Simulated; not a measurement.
# O8La4AuLi, a composed functional: a self-consistent calculation at fixed positions

Program: an electronic-structure code (development build), plane waves with its own PAW datasets. The cell is strained, with displaced atoms. It was generated, and needn't be a real material. It carries a charge of +2 e.

## Input

Lengths are in Å, energies in eV and positions fractional. Keys for the starting density, mixing and convergence are left out.

```yaml
crystal:
  lattice:
    - [-5.943488, -0.087826, -0.230969]
    - [-0.087733, -5.742241, 0.010172]
    - [0.293454, 2.860117, 6.013513]
  atoms:
    - { symbol: O, position: [0.737976, 0.756965, 0.973329] }
    - { symbol: O, position: [0.265316, 0.226296, 0.016425] }
    - { symbol: O, position: [0.718888, 0.256196, 0.99973] }
    - { symbol: O, position: [0.264104, 0.770232, 0.987824] }
    - { symbol: La, position: [0.978524, 0.137024, 0.280019] }
    - { symbol: La, position: [0.016009, 0.826259, 0.718855] }
    - { symbol: La, position: [0.494208, 0.377376, 0.717468] }
    - { symbol: La, position: [0.514944, 0.669464, 0.312493] }
    - { symbol: Au, position: [0.477532, 0.013238, 0.013135] }
    - { symbol: O, position: [0.784598, 0.018984, 0.507637] }
    - { symbol: O, position: [0.283506, 0.509189, 0.512817] }
    - { symbol: O, position: [0.264552, 0.976411, 0.521845] }
    - { symbol: O, position: [0.747108, 0.525843, 0.489959] }
    - { symbol: Li, position: [0.983639, 0.501787, 0.987982] }
kpoints:
  mp_grid: { grid: [3, 4, 3], shift: [0.0, 0.0, 0.5] }
magnetization:
  spin_polarized: false
scf:
  occupations: { method: gaussian, width: 0.0174 }
  lower_state_search: "off"
hamiltonian:
  pseudopotentials: { kind: paw }
  xc: { exchange: { slater: 0.19, pbe: 0.81 }, correlation: pbe }
total_charge: 2
basis:
  ecutwfc: 420
```

## Result

- Free energy: -42644.2330 eV per cell, -3046.0166 eV per atom (its zero depends on the PAW datasets)
- Energy extrapolated to zero smearing: -42644.2312 eV per cell
- Valence electrons: 112
- k-points at the start of the run: 19
- Spin: not polarised

Electrons near each atom are the smooth valence density's integral over a sphere (radii in Å: O 0.95, La 1.40, Au 1.40, Li 1.40). The spheres may overlap, only waves up to 11 Å⁻¹ are summed, and the values aren't ionic charges.

| Atom | Electrons |
|---|---|
| O 1 | 5.60 |
| O 2 | 5.78 |
| O 3 | 5.56 |
| O 4 | 5.72 |
| La 5 | 8.13 |
| La 6 | 8.27 |
| La 7 | 8.26 |
| La 8 | 8.34 |
| Au 9 | 18.79 |
| O 10 | 5.57 |
| O 11 | 5.63 |
| O 12 | 5.54 |
| O 13 | 5.66 |
| Li 14 | 2.68 |

Long-wave Fourier components of the smooth valence density, as the integral over the cell of the density times exp(-iG·r), in electrons:

| h k l | d, Å | Re | Im |
|---|---|---|---|
| 0 0 1 | 6.004 | 10.6 | 1.25 |
| 1 0 0 | 5.927 | -17.1 | -1.26 |
| 0 1 0 | 5.190 | 14.2 | 2.50 |
| 0 1 -1 | 5.168 | 18.7 | -0.56 |
| 1 0 -1 | 4.398 | -15.2 | -3.06 |
| 1 0 1 | 4.058 | -10.2 | -1.17 |
| 1 1 -1 | 4.020 | -3.55 | -2.44 |
| 1 -1 0 | 3.919 | -1.58 | -4.85 |
| 1 1 0 | 3.890 | 0.60 | -2.25 |
| 1 -1 1 | 3.781 | -2.34 | -5.35 |
| 0 1 1 | 3.292 | 9.85 | -5.60 |
| 0 1 -2 | 3.275 | 15.7 | 3.32 |
| 0 0 2 | 3.002 | 34.2 | -0.96 |
| 1 1 -2 | 2.973 | -25.5 | -3.88 |

This state isn't known to be the ground state.
